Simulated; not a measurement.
# K4O8Co2Re2, r2SCAN: a self-consistent calculation at fixed positions

Program: an electronic-structure code (development build), plane waves with its own PAW datasets. The cell is a known structure type with other elements put in, at an estimated volume. It was generated, and needn't be a real material.

## Input

Lengths are in Å, energies in eV and positions fractional. Keys for the starting density, mixing and convergence are left out.

```yaml
crystal:
  lattice:
    - [5.809348, 0.0, 0.0]
    - [-0.001113, 7.826637, 0.0]
    - [0.0, 0.0, 6.112634]
  atoms:
    - { symbol: K, position: [0.4842, 0.2504, 0.3212] }
    - { symbol: K, position: [0.9842, 0.7504, 0.6788] }
    - { symbol: O, position: [0.9246, 0.2229, 0.3818] }
    - { symbol: O, position: [0.4246, 0.7229, 0.6182] }
    - { symbol: O, position: [0.4215, 0.5471, 0.1547] }
    - { symbol: O, position: [0.9215, 0.0471, 0.8453] }
    - { symbol: O, position: [0.3664, 0.9518, 0.2047] }
    - { symbol: O, position: [0.8664, 0.4518, 0.7953] }
    - { symbol: K, position: [0.9967, 0.4862, 0.1804] }
    - { symbol: K, position: [0.4967, 0.9862, 0.8196] }
    - { symbol: Co, position: [0.0, 0.0, 0.1855] }
    - { symbol: Co, position: [0.5, 0.5, 0.8145] }
    - { symbol: O, position: [0.8346, 0.7733, 0.2925] }
    - { symbol: O, position: [0.3346, 0.2733, 0.7075] }
    - { symbol: Re, position: [0.0061, 0.2451, 0.6845] }
    - { symbol: Re, position: [0.5061, 0.7451, 0.3155] }
kpoints:
  mp_grid: { grid: [3, 3, 3], shift: [0.5, 0.0, 0.0] }
magnetization:
  spin_polarized: false
scf:
  occupations: { method: fermi_dirac }
  lower_state_search: "off"
hamiltonian:
  pseudopotentials: { kind: paw }
  xc: r2scan
basis:
  ecutwfc: 500
```

## Result

- Free energy: -42738.6953 eV per cell, -2671.1685 eV per atom (its zero depends on the PAW datasets)
- Energy extrapolated to zero smearing: -42738.4755 eV per cell
- Valence electrons: 148
- k-points at the start of the run: 10
- Spin: not polarised

Electrons near each atom are the smooth valence density's integral over a sphere (radii in Å: K 1.40, O 0.95, Co 1.39, Re 1.40). The spheres may overlap, only waves up to 11 Å⁻¹ are summed, and the values aren't ionic charges.

| Atom | Electrons |
|---|---|
| K 1 | 7.93 |
| K 2 | 7.93 |
| O 3 | 5.67 |
| O 4 | 5.67 |
| O 5 | 5.68 |
| O 6 | 5.68 |
| O 7 | 5.66 |
| O 8 | 5.66 |
| K 9 | 7.96 |
| K 10 | 7.96 |
| Co 11 | 16.25 |
| Co 12 | 16.25 |
| O 13 | 5.67 |
| O 14 | 5.67 |
| Re 15 | 14.16 |
| Re 16 | 14.16 |

Long-wave Fourier components of the smooth valence density, as its integral over the cell times exp(-iG·r), in electrons:

| h k l | d, Å | Re | Im |
|---|---|---|---|
| 0 0 1 | 6.113 | 0.39 | 0.00 |
| 0 1 1 | 4.817 | 16.3 | -18.5 |
| 0 1 -1 | 4.817 | -16.3 | 18.5 |
| 1 -1 0 | 4.665 | 24.1 | 18.1 |
| 1 1 0 | 4.664 | 18.7 | -20.0 |
| 1 0 1 | 4.211 | 0.20 | -4.22 |
| 1 0 -1 | 4.211 | -0.20 | 4.22 |
| 0 2 0 | 3.913 | 5.27 | 0.61 |
| 1 -1 1 | 3.708 | 5.98 | -5.79 |
| 1 -1 -1 | 3.708 | 5.98 | -5.79 |
| 1 1 1 | 3.708 | 8.36 | 4.88 |
| 1 1 -1 | 3.708 | 8.36 | 4.88 |
| 0 2 1 | 3.296 | 42.6 | 1.36 |
| 0 2 -1 | 3.296 | 42.6 | 1.36 |

This state isn't known to be the ground state.
